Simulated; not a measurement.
# Li4Rh4Cd15Zn, PBE: a self-consistent calculation at fixed positions

Program: an electronic-structure code (development build), plane waves with its own PAW datasets. The cell is a crystal's, with a point defect. It was generated, and needn't be a real material.

## Input

Lengths are in Å, energies in eV and positions fractional. Keys for the starting density, mixing and convergence are left out.

```yaml
crystal:
  lattice:
    - [-3.114282, 9.701481, 5.534587]
    - [6.490386, 0.05326, 0.05915]
    - [3.220802, 3.227147, -5.461224]
  atoms:
    - { symbol: Li, position: [0.987105, 0.999577, 0.99379] }
    - { symbol: Li, position: [0.506661, 0.995957, 0.499655] }
    - { symbol: Li, position: [0.243871, 0.493449, 0.243523] }
    - { symbol: Li, position: [0.755736, 0.499297, 0.754894] }
    - { symbol: Rh, position: [0.120065, 0.256407, 0.639676] }
    - { symbol: Rh, position: [0.626299, 0.249089, 0.11653] }
    - { symbol: Rh, position: [0.379116, 0.758593, 0.859404] }
    - { symbol: Rh, position: [0.87, 0.771297, 0.362326] }
    - { symbol: Cd, position: [0.357658, 0.50002, 0.637165] }
    - { symbol: Cd, position: [0.850628, 0.529773, 0.102925] }
    - { symbol: Cd, position: [0.259043, 0.031173, 0.510282] }
    - { symbol: Cd, position: [0.769847, 0.031385, 0.01849] }
    - { symbol: Cd, position: [0.007031, 0.208223, 0.287827] }
    - { symbol: Cd, position: [0.525618, 0.214299, 0.787812] }
    - { symbol: Zn, position: [0.101155, 0.695338, 0.372187] }
    - { symbol: Cd, position: [0.601781, 0.699066, 0.874058] }
    - { symbol: Cd, position: [0.399522, 0.280526, 0.147016] }
    - { symbol: Cd, position: [0.892242, 0.30088, 0.630645] }
    - { symbol: Cd, position: [0.483532, 0.803392, 0.228787] }
    - { symbol: Cd, position: [0.991556, 0.778291, 0.728902] }
    - { symbol: Cd, position: [0.252107, 0.981322, 0.961644] }
    - { symbol: Cd, position: [0.74201, 0.973095, 0.472688] }
    - { symbol: Cd, position: [0.135135, 0.481603, 0.878807] }
    - { symbol: Cd, position: [0.649819, 0.448732, 0.394889] }
kpoints:
  mp_grid: { grid: [2, 3, 3], shift: [0.0, 0.0, 0.0] }
magnetization:
  spin_polarized: false
scf:
  occupations: { method: fermi_dirac }
  lower_state_search: "off"
hamiltonian:
  pseudopotentials: { kind: paw }
  xc: pbe
basis:
  ecutwfc: 420
```

## Result

- Free energy: -153567.9581 eV per cell, -6398.6649 eV per atom (its zero depends on the PAW datasets)
- Energy extrapolated to zero smearing: -153567.7994 eV per cell
- Valence electrons: 392
- k-points at the start of the run: 10
- Spin: not polarised

Electrons near each atom are the smooth valence density's integral over a sphere (radii in Å: Li 1.40, Rh 1.40, Cd 1.40, Zn 1.40). The spheres may overlap, only waves up to 11 Å⁻¹ are summed, and the values aren't ionic charges.

| Atom | Electrons |
|---|---|
| Li 1 | 2.89 |
| Li 2 | 2.92 |
| Li 3 | 2.79 |
| Li 4 | 2.96 |
| Rh 5 | 16.25 |
| Rh 6 | 16.35 |
| Rh 7 | 16.24 |
| Rh 8 | 16.29 |
| Cd 9 | 18.77 |
| Cd 10 | 18.79 |
| Cd 11 | 18.76 |
| Cd 12 | 18.85 |
| Cd 13 | 18.78 |
| Cd 14 | 18.85 |
| Zn 15 | 11.05 |
| Cd 16 | 18.81 |
| Cd 17 | 18.80 |
| Cd 18 | 18.81 |
| Cd 19 | 18.76 |
| Cd 20 | 18.80 |
| Cd 21 | 18.79 |
| Cd 22 | 18.82 |
| Cd 23 | 18.81 |
| Cd 24 | 18.77 |

Long-wave Fourier components of the smooth valence density, as its integral over the cell times exp(-iG·r), in electrons:

| h k l | d, Å | Re | Im |
|---|---|---|---|
| 1 0 0 | 11.204 | -5.61 | 9.58 |
| 0 0 1 | 6.355 | 6.40 | 10.2 |
| 0 1 0 | 5.636 | 1.94 | -13.8 |
| 0 1 1 | 5.613 | -7.83 | -3.31 |
| 2 0 0 | 5.602 | 0.38 | 10.2 |
| 1 -1 0 | 5.590 | -1.08 | -0.51 |
| 1 0 1 | 5.548 | 4.74 | 4.15 |
| 1 -1 -1 | 5.547 | -8.63 | -0.39 |
| 1 0 -1 | 5.508 | -71.9 | -5.41 |
| 1 1 0 | 4.618 | -4.21 | -3.00 |
| 1 1 1 | 4.617 | -15.7 | 6.71 |
| 2 -1 0 | 4.542 | -8.39 | 6.31 |
| 2 -1 -1 | 4.509 | -8.21 | 11.5 |
| 2 0 1 | 4.220 | 13.0 | 2.16 |

This state isn't known to be the ground state.
